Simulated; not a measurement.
# Cu4Ga4, PBE0: a self-consistent calculation at fixed positions

Program: an electronic-structure code (development build), plane waves with its own PAW datasets. The cell is a known structure type with other elements put in, at an estimated volume. It was generated, and needn't be a real material.

## Input

Lengths are in Å, energies in eV and positions fractional. Keys for the starting density, mixing and convergence are left out.

```yaml
crystal:
  lattice:
    - [1.65114, 2.859855, 0.0]
    - [-1.65114, 2.859855, 0.0]
    - [0.0, 0.0, 14.044612]
  atoms:
    - { symbol: Cu, position: [0.6667, 0.6666, 0.15] }
    - { symbol: Cu, position: [0.6666, 0.6667, 0.85] }
    - { symbol: Ga, position: [0.3333, 0.3334, 0.425] }
    - { symbol: Ga, position: [0.3334, 0.3333, 0.575] }
    - { symbol: Ga, position: [0.0, 0.0, 0.075] }
    - { symbol: Ga, position: [0.0, 0.0, 0.925] }
    - { symbol: Cu, position: [0.0, 0.0, 0.35] }
    - { symbol: Cu, position: [0.0, 0.0, 0.65] }
kpoints:
  mp_grid: { grid: [4, 4, 1], shift: [0, 0, 0] }
magnetization:
  spin_polarized: false
scf:
  occupations: { method: fermi_dirac, width: 0.0646 }
hamiltonian:
  pseudopotentials: { kind: paw }
  xc: pbe0
basis:
  ecutwfc: 420
```

## Result

The hybrid ran on the mesh above. Its free energy and density were then corrected to a 6×6×2 mesh, by adding the change that a PBE run showed between the two meshes.

- Free energy: -41623.4328 eV per cell, -5202.9291 eV per atom (its zero depends on the PAW datasets)
- Valence electrons: 128
- k-points at the start of the run: 7
- Spin: not polarised

Electrons near each atom are the smooth valence density's integral over a sphere (radii in Å: Cu 1.40, Ga 1.40). The spheres may overlap, only waves up to 11 Å⁻¹ are summed, and the values aren't ionic charges.

| Atom | Electrons |
|---|---|
| Cu 1 | 18.80 |
| Cu 2 | 18.80 |
| Ga 3 | 12.73 |
| Ga 4 | 12.73 |
| Ga 5 | 12.71 |
| Ga 6 | 12.71 |
| Cu 7 | 18.79 |
| Cu 8 | 18.79 |

Long-wave Fourier components of the smooth valence density, as its integral over the cell times exp(-iG·r), in electrons:

| h k l | d, Å | Re | Im |
|---|---|---|---|
| 0 0 2 | 7.022 | 6.04 | 0.00 |
| 0 0 4 | 3.511 | -62.6 | 0.00 |
| 0 1 0 | 2.860 | 23.1 | 9.32 |
| 1 0 0 | 2.860 | 23.1 | 9.32 |
| 1 1 0 | 2.860 | 23.1 | -9.33 |
| 0 0 5 | 2.809 | 0.03 | 0.00 |
| 0 1 1 | 2.802 | -1.57 | 27.9 |
| 0 1 -1 | 2.802 | -1.56 | 27.9 |
| 1 0 1 | 2.802 | -1.56 | 27.9 |
| 1 0 -1 | 2.802 | -1.57 | 27.9 |
| 1 1 1 | 2.802 | -1.57 | -27.9 |
| 1 1 -1 | 2.802 | -1.57 | -27.9 |
| 0 1 2 | 2.649 | 0.80 | -15.8 |
| 0 1 -2 | 2.649 | 0.81 | -15.9 |

This state isn't known to be the ground state.
